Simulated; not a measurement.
# Nd4Au2P4O2, PBE: a self-consistent calculation at fixed positions

Program: an electronic-structure code (development build), plane waves with its own PAW datasets. The cell is a slab in vacuum. It was generated, and needn't be a real material.

## Input

Lengths are in Å, energies in eV and positions fractional. Keys for the starting density, mixing and convergence are left out.

```yaml
crystal:
  lattice:
    - [7.751527, 0.0, 0.0]
    - [-0.355741, -7.641053, 0.0]
    - [0.0, 0.0, 11.874489]
  atoms:
    - { symbol: Nd, position: [0.704117, 0.975197, 0.063335] }
    - { symbol: Nd, position: [0.457749, 0.193156, 0.271757] }
    - { symbol: Nd, position: [0.343974, 0.724482, 0.182632] }
    - { symbol: Nd, position: [0.810243, 0.46098, 0.142532] }
    - { symbol: Au, position: [0.987393, 0.81083, 0.220172] }
    - { symbol: Au, position: [0.171409, 0.359839, 0.081027] }
    - { symbol: P, position: [0.126179, 0.398682, 0.293794] }
    - { symbol: P, position: [0.051405, 0.753759, 0.036604] }
    - { symbol: P, position: [0.708445, 0.758135, 0.304256] }
    - { symbol: P, position: [0.476192, 0.377941, 0.023145] }
    - { symbol: O, position: [0.420126, 0.963916, 0.114694] }
    - { symbol: O, position: [0.742881, 0.183435, 0.21259] }
kpoints:
  mp_grid: { grid: [3, 3, 1], shift: [0.5, 0.0, 0.0] }
magnetization:
  spin_polarized: false
scf:
  occupations: { method: fermi_dirac }
  lower_state_search: "off"
hamiltonian:
  pseudopotentials: { kind: paw }
  xc: pbe
basis:
  ecutwfc: 420
```

## Result

- Free energy: -59778.0157 eV per cell, -4981.5013 eV per atom (its zero depends on the PAW datasets)
- Energy extrapolated to zero smearing: -59776.8188 eV per cell
- Valence electrons: 126
- k-points at the start of the run: 5
- Spin: not polarised

Electrons near each atom are the smooth valence density's integral over a sphere (radii in Å: Nd 1.40, Au 1.40, P 1.39, O 0.95). The spheres may overlap, only waves up to 11 Å⁻¹ are summed, and the values aren't ionic charges.

| Atom | Electrons |
|---|---|
| Nd 1 | 11.50 |
| Nd 2 | 11.46 |
| Nd 3 | 11.65 |
| Nd 4 | 11.50 |
| Au 5 | 18.02 |
| Au 6 | 17.80 |
| P 7 | 4.18 |
| P 8 | 4.45 |
| P 9 | 4.29 |
| P 10 | 4.25 |
| O 11 | 5.65 |
| O 12 | 5.58 |

Long-wave Fourier components of the smooth valence density, as the integral over the cell of the density times exp(-iG·r), in electrons:

| h k l | d, Å | Re | Im |
|---|---|---|---|
| 0 0 1 | 11.874 | 55.7 | -87.8 |
| 1 0 0 | 7.743 | 5.06 | -2.46 |
| 0 1 0 | 7.641 | -0.70 | 1.50 |
| 1 0 1 | 6.486 | 3.45 | -7.49 |
| 1 0 -1 | 6.486 | 4.54 | 1.42 |
| 0 1 1 | 6.426 | 1.73 | -3.99 |
| 0 1 -1 | 6.426 | -8.50 | -0.87 |
| 0 0 2 | 5.937 | -23.1 | -51.1 |
| 1 -1 0 | 5.570 | -8.38 | -1.29 |
| 1 1 0 | 5.317 | -16.3 | 26.6 |
| 1 -1 1 | 5.043 | -14.1 | 19.3 |
| 1 -1 -1 | 5.043 | 2.63 | 2.03 |
| 1 1 1 | 4.852 | 7.78 | 15.6 |
| 1 1 -1 | 4.852 | -26.4 | 1.64 |

This state isn't known to be the ground state. Spin polarisation was switched off, and a magnetic state may lie much lower.
